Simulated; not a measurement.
# Mo4InS8, revPBE: a self-consistent calculation at fixed positions

Program: an electronic-structure code (development build), plane waves with its own PAW datasets. The cell is a known structure type with other elements put in, at an estimated volume. It was generated, and needn't be a real material.

## Input

Lengths are in Å, energies in eV and positions fractional. Keys for the starting density, mixing and convergence are left out.

```yaml
crystal:
  lattice:
    - [0.0, 4.957053, 4.957053]
    - [4.957053, 0.0, 4.957053]
    - [4.957053, 4.957053, 0.0]
  atoms:
    - { symbol: Mo, position: [0.606, 0.606, 0.606] }
    - { symbol: Mo, position: [0.182, 0.606, 0.606] }
    - { symbol: Mo, position: [0.606, 0.606, 0.182] }
    - { symbol: Mo, position: [0.606, 0.182, 0.606] }
    - { symbol: In, position: [0.0, 0.0, 0.0] }
    - { symbol: S, position: [0.3707, 0.3707, 0.3707] }
    - { symbol: S, position: [0.8879, 0.3707, 0.3707] }
    - { symbol: S, position: [0.3707, 0.3707, 0.8879] }
    - { symbol: S, position: [0.3707, 0.8879, 0.3707] }
    - { symbol: S, position: [0.8642, 0.8642, 0.8642] }
    - { symbol: S, position: [0.4074, 0.8642, 0.8642] }
    - { symbol: S, position: [0.8642, 0.8642, 0.4074] }
    - { symbol: S, position: [0.8642, 0.4074, 0.8642] }
kpoints:
  mp_grid: { grid: [3, 3, 3], shift: [0.0, 0.0, 0.0] }
magnetization:
  spin_polarized: false
scf:
  occupations: { method: fermi_dirac }
  lower_state_search: "off"
hamiltonian:
  pseudopotentials: { kind: paw }
  xc: revpbe
basis:
  ecutwfc: 420
```

## Result

- Free energy: -32692.9489 eV per cell, -2514.8422 eV per atom (its zero depends on the PAW datasets)
- Energy extrapolated to zero smearing: -32692.8361 eV per cell
- Valence electrons: 117
- k-points at the start of the run: 4
- Spin: not polarised

Electrons near each atom are the smooth valence density's integral over a sphere (radii in Å: Mo 1.40, In 1.40, S 1.32). The spheres may overlap, only waves up to 11 Å⁻¹ are summed, and the values aren't ionic charges.

| Atom | Electrons |
|---|---|
| Mo 1 | 12.81 |
| Mo 2 | 12.81 |
| Mo 3 | 12.81 |
| Mo 4 | 12.81 |
| In 5 | 11.87 |
| S 6 | 5.56 |
| S 7 | 5.56 |
| S 8 | 5.56 |
| S 9 | 5.56 |
| S 10 | 5.50 |
| S 11 | 5.50 |
| S 12 | 5.50 |
| S 13 | 5.50 |

Long-wave Fourier components of the smooth valence density, as its integral over the cell times exp(-iG·r), in electrons:

| h k l | d, Å | Re | Im |
|---|---|---|---|
| 0 0 1 | 5.724 | -12.7 | 11.8 |
| 0 1 0 | 5.724 | -12.7 | 11.8 |
| 1 0 0 | 5.724 | -12.7 | 11.8 |
| 1 1 1 | 5.724 | -12.7 | -11.8 |
| 0 1 1 | 4.957 | 17.3 | 0.00 |
| 1 0 1 | 4.957 | 17.3 | 0.00 |
| 1 1 0 | 4.957 | 17.3 | 0.00 |
| 1 2 1 | 3.505 | 10.7 | 0.00 |
| 2 1 1 | 3.505 | 10.7 | 0.00 |
| 0 1 -1 | 3.505 | 10.7 | 0.00 |
| 1 0 -1 | 3.505 | 10.7 | 0.00 |
| 1 1 2 | 3.505 | 10.7 | 0.00 |
| 1 -1 0 | 3.505 | 10.7 | 0.00 |
| 0 1 2 | 2.989 | 15.3 | 10.4 |

This state isn't known to be the ground state.
